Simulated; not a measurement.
# Au2Y2Br4, a composed functional: a self-consistent calculation at fixed positions

Program: an electronic-structure code (development build), plane waves with its own PAW datasets. The cell is a known structure type with other elements put in, at an estimated volume. It was generated, and needn't be a real material.

## Input

Lengths are in Å, energies in eV and positions fractional. Keys for the starting density, mixing and convergence are left out.

```yaml
crystal:
  lattice:
    - [2.137947, 3.703029, 0.0]
    - [-2.137947, 3.703029, 0.0]
    - [0.0, 0.0, 14.782381]
  atoms:
    - { symbol: Au, position: [0.3333, 0.3334, 0.25] }
    - { symbol: Au, position: [0.6666, 0.6667, 0.75] }
    - { symbol: "Y", position: [0.0, 0.0, 0.0] }
    - { symbol: "Y", position: [0.0, 0.0, 0.5] }
    - { symbol: Br, position: [0.3333, 0.3334, 0.0816] }
    - { symbol: Br, position: [0.6666, 0.6667, 0.5816] }
    - { symbol: Br, position: [0.3333, 0.3334, 0.4184] }
    - { symbol: Br, position: [0.6667, 0.6667, 0.9184] }
kpoints:
  mp_grid: { grid: [3, 3, 1], shift: [0, 0, 0] }
magnetization:
  spin_polarized: false
scf:
  occupations: { method: fermi_dirac, width: 0.0266 }
hamiltonian:
  pseudopotentials: { kind: paw }
  xc:
    exchange: pbe
    correlation: pbe
    exx: { coeff: 0.111, omega: 0.283 }
basis:
  ecutwfc: 420
```

## Result

The hybrid ran on the mesh above. Its free energy and density were then corrected to a 5×5×2 mesh, by adding the change that a PBE run showed between the two meshes.

- Free energy: -45139.3786 eV per cell, -5642.4223 eV per atom (its zero depends on the PAW datasets)
- Valence electrons: 88
- k-points at the start of the run: 5
- Spin: not polarised

Electrons near each atom are the smooth valence density's integral over a sphere (radii in Å: Au 1.40, Y 1.40, Br 1.40). The spheres may overlap, only waves up to 11 Å⁻¹ are summed, and the values aren't ionic charges.

| Atom | Electrons |
|---|---|
| Au 1 | 17.85 |
| Au 2 | 17.85 |
| Y 3 | 9.01 |
| Y 4 | 9.01 |
| Br 5 | 6.34 |
| Br 6 | 6.34 |
| Br 7 | 6.34 |
| Br 8 | 6.34 |

Long-wave Fourier components of the smooth valence density, as its integral over the cell times exp(-iG·r), in electrons:

| h k l | d, Å | Re | Im |
|---|---|---|---|
| 0 0 2 | 7.391 | -3.85 | 0.00 |
| 0 1 0 | 3.703 | -8.69 | 0.01 |
| 1 0 0 | 3.703 | -8.69 | -0.01 |
| 1 1 0 | 3.703 | -8.69 | 0.00 |
| 0 0 4 | 3.696 | 34.0 | 0.00 |
| 0 1 1 | 3.592 | -29.6 | 0.01 |
| 0 1 -1 | 3.592 | 29.6 | -0.01 |
| 1 0 1 | 3.592 | -29.6 | -0.01 |
| 1 0 -1 | 3.592 | 29.6 | 0.01 |
| 1 1 1 | 3.592 | 29.6 | 0.00 |
| 1 1 -1 | 3.592 | -29.6 | 0.00 |
| 0 1 2 | 3.311 | 20.8 | 0.00 |
| 0 1 -2 | 3.311 | 20.8 | 0.00 |
| 1 0 2 | 3.311 | 20.8 | 0.00 |

This state isn't known to be the ground state.
